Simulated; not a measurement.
# CoYF6, r2SCAN with spin-orbit coupling: a self-consistent calculation at fixed positions

Program: an electronic-structure code (development build), plane waves with its own PAW datasets. The cell is a known structure type with other elements put in, then strained and with its atoms displaced. It was generated, and needn't be a real material.

## Input

Lengths are in Å, energies in eV and positions fractional. Keys for the starting density, mixing and convergence are left out.

```yaml
crystal:
  lattice:
    - [0.020646, 4.068013, 4.195178]
    - [4.193815, 0.018756, 4.197068]
    - [4.206049, 4.082138, 0.006521]
  atoms:
    - { symbol: Co, position: [0.982994, 0.99984, 0.989769], spin: 3, spin_axis: [0.00353, 0.69614, 0.7179] }
    - { symbol: "Y", position: [0.503228, 0.494836, 0.509558] }
    - { symbol: F, position: [0.746932, 0.23642, 0.257413] }
    - { symbol: F, position: [0.250461, 0.748068, 0.272844] }
    - { symbol: F, position: [0.263274, 0.733506, 0.746243] }
    - { symbol: F, position: [0.753776, 0.245509, 0.748302] }
    - { symbol: F, position: [0.25127, 0.255834, 0.750399] }
    - { symbol: F, position: [0.752574, 0.751743, 0.240358] }
kpoints:
  mp_grid: { grid: [4, 4, 4], shift: [0.0, 0.5, 0.0] }
magnetization:
  noncollinear: true
  spin_orbit: true
scf:
  occupations: { method: cold, width: 0.0254 }
hamiltonian:
  pseudopotentials: { kind: paw_fr }
  xc: r2scan
basis:
  ecutwfc: 500
```

## Result

- Free energy: -13849.8412 eV per cell, -1731.2302 eV per atom (its zero depends on the PAW datasets)
- Energy extrapolated to zero smearing: -13849.8412 eV per cell
- Valence electrons: 70
- k-points at the start of the run: 64
- Spin: spinor wavefunctions
- Total spin moment of the cell: about (0.0, 2.8, 2.9) μB

Electrons near each atom are the smooth valence density's integral over a sphere (radii in Å: Co 1.39, Y 1.40, F 0.96). The spheres may overlap, only waves up to 11 Å⁻¹ are summed, and the values aren't ionic charges. The spin moments are the program's own, under a smooth weight round each atom that overlaps its neighbours', so an atom can show some of a neighbour's spin and they needn't add up to the total.

| Atom | Electrons | Spin moment (x, y, z), μB |
|---|---|---|
| Co 1 | 15.87 | 0.01, 2.21, 2.28 |
| Y 2 | 9.54 | 0.00, 0.03, 0.03 |
| F 3 | 6.72 | 0.00, 0.12, 0.13 |
| F 4 | 6.75 | 0.00, 0.10, 0.10 |
| F 5 | 6.76 | 0.00, 0.10, 0.10 |
| F 6 | 6.78 | 0.00, 0.22, 0.23 |
| F 7 | 6.74 | 0.00, 0.09, 0.09 |
| F 8 | 6.73 | 0.00, 0.15, 0.15 |

Long-wave Fourier components of the smooth valence density, as its integral over the cell times exp(-iG·r), in electrons:

| h k l | d, Å | Re | Im |
|---|---|---|---|
| 1 1 1 | 4.808 | 5.07 | 2.76 |
| 0 0 1 | 4.798 | 5.61 | 1.40 |
| 0 1 0 | 4.778 | 6.51 | -0.22 |
| 1 0 0 | 4.776 | 6.13 | 1.62 |
| 1 1 0 | 4.193 | 33.1 | 2.90 |
| 0 1 1 | 4.189 | 33.2 | -0.87 |
| 1 0 1 | 4.066 | 32.9 | 2.46 |
| 1 2 1 | 2.967 | 6.18 | 0.32 |
| 1 0 -1 | 2.961 | 6.24 | 2.00 |
| 1 1 2 | 2.929 | 6.06 | 3.44 |
| 2 1 1 | 2.920 | 5.82 | 4.20 |
| 0 1 -1 | 2.917 | 6.22 | 0.49 |
| 1 -1 0 | 2.906 | 6.30 | 2.88 |
| 1 2 2 | 2.527 | 4.42 | 3.16 |

A later search on this cell and these settings reached a state 3.1 meV per atom lower, so the state above isn't the ground state.
